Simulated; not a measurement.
# N2Ag2O2C2Pd6Ce3, r2SCAN: a self-consistent calculation at fixed positions

Program: an electronic-structure code (development build), plane waves with its own PAW datasets. The cell is a stack of two films. It was generated, and needn't be a real material.

## Input

Lengths are in Å, energies in eV and positions fractional. Keys for the starting density, mixing and convergence are left out.

```yaml
crystal:
  lattice:
    - [6.185327, 0.083371, -0.056343]
    - [-0.083052, -6.117516, -0.079524]
    - [-0.098424, 0.139451, 10.64424]
  atoms:
    - { symbol: "N", position: [0.848122, 0.838187, 0.149326] }
    - { symbol: "N", position: [0.364338, 0.255801, 0.158952] }
    - { symbol: Ag, position: [0.634068, 0.046209, 0.140205] }
    - { symbol: Ag, position: [0.13215, 0.058827, 0.156518] }
    - { symbol: O, position: [0.874229, 0.460508, 0.099361] }
    - { symbol: O, position: [0.349226, 0.620981, 0.204152] }
    - { symbol: C, position: [0.861104, 0.656835, 0.110154] }
    - { symbol: C, position: [0.380005, 0.446795, 0.168098] }
    - { symbol: Pd, position: [0.213963, 0.587451, 0.444936] }
    - { symbol: Pd, position: [0.697114, 0.362293, 0.645961] }
    - { symbol: Pd, position: [0.197648, 0.100913, 0.873078] }
    - { symbol: Pd, position: [0.733463, 0.62094, 0.441209] }
    - { symbol: Pd, position: [0.202975, 0.353359, 0.657461] }
    - { symbol: Pd, position: [0.713595, 0.081558, 0.88152] }
    - { symbol: Ce, position: [0.465764, 0.108253, 0.441608] }
    - { symbol: Ce, position: [0.962013, 0.823096, 0.649497] }
    - { symbol: Ce, position: [0.46272, 0.606121, 0.879277] }
kpoints:
  mp_grid: { grid: [3, 3, 2], shift: [0.0, 0.5, 0.5] }
magnetization:
  spin_polarized: false
scf:
  occupations: { method: fermi_dirac }
  lower_state_search: "off"
hamiltonian:
  pseudopotentials: { kind: paw }
  xc: r2scan
basis:
  ecutwfc: 500
```

## Result

- Free energy: -79293.4731 eV per cell, -4664.3219 eV per atom (its zero depends on the PAW datasets)
- Energy extrapolated to zero smearing: -79292.9510 eV per cell
- Valence electrons: 212
- k-points at the start of the run: 9
- Spin: not polarised

Electrons near each atom are the smooth valence density's integral over a sphere (radii in Å: N 1.02, Ag 1.40, O 0.95, C 1.06, Pd 1.40, Ce 1.40). The spheres may overlap, only waves up to 11 Å⁻¹ are summed, and the values aren't ionic charges.

| Atom | Electrons |
|---|---|
| N 1 | 5.57 |
| N 2 | 5.64 |
| Ag 3 | 18.38 |
| Ag 4 | 18.33 |
| O 5 | 5.96 |
| O 6 | 6.08 |
| C 7 | 5.58 |
| C 8 | 5.97 |
| Pd 9 | 17.09 |
| Pd 10 | 17.11 |
| Pd 11 | 17.07 |
| Pd 12 | 17.11 |
| Pd 13 | 17.12 |
| Pd 14 | 17.07 |
| Ce 15 | 9.17 |
| Ce 16 | 9.17 |
| Ce 17 | 9.14 |

Long-wave Fourier components of the smooth valence density, as its integral over the cell times exp(-iG·r), in electrons:

| h k l | d, Å | Re | Im |
|---|---|---|---|
| 0 0 1 | 10.640 | 1.93 | 0.80 |
| 1 0 0 | 6.183 | -5.65 | -1.16 |
| 0 1 0 | 6.114 | 5.27 | -22.6 |
| 1 0 -1 | 5.390 | 0.67 | -2.14 |
| 0 1 -1 | 5.363 | 30.8 | -7.63 |
| 0 0 2 | 5.320 | 1.79 | -25.3 |
| 1 0 1 | 5.303 | -3.78 | 8.34 |
| 0 1 1 | 5.242 | 73.0 | -25.4 |
| 1 -1 0 | 4.408 | 15.1 | -3.65 |
| 1 1 0 | 4.289 | -7.75 | 14.8 |
| 1 -1 1 | 4.081 | 4.38 | 15.2 |
| 1 0 -2 | 4.071 | -9.52 | 25.1 |
| 0 1 -2 | 4.067 | 5.91 | 13.3 |
| 1 -1 -1 | 4.064 | 7.66 | 7.79 |

This state isn't known to be the ground state.
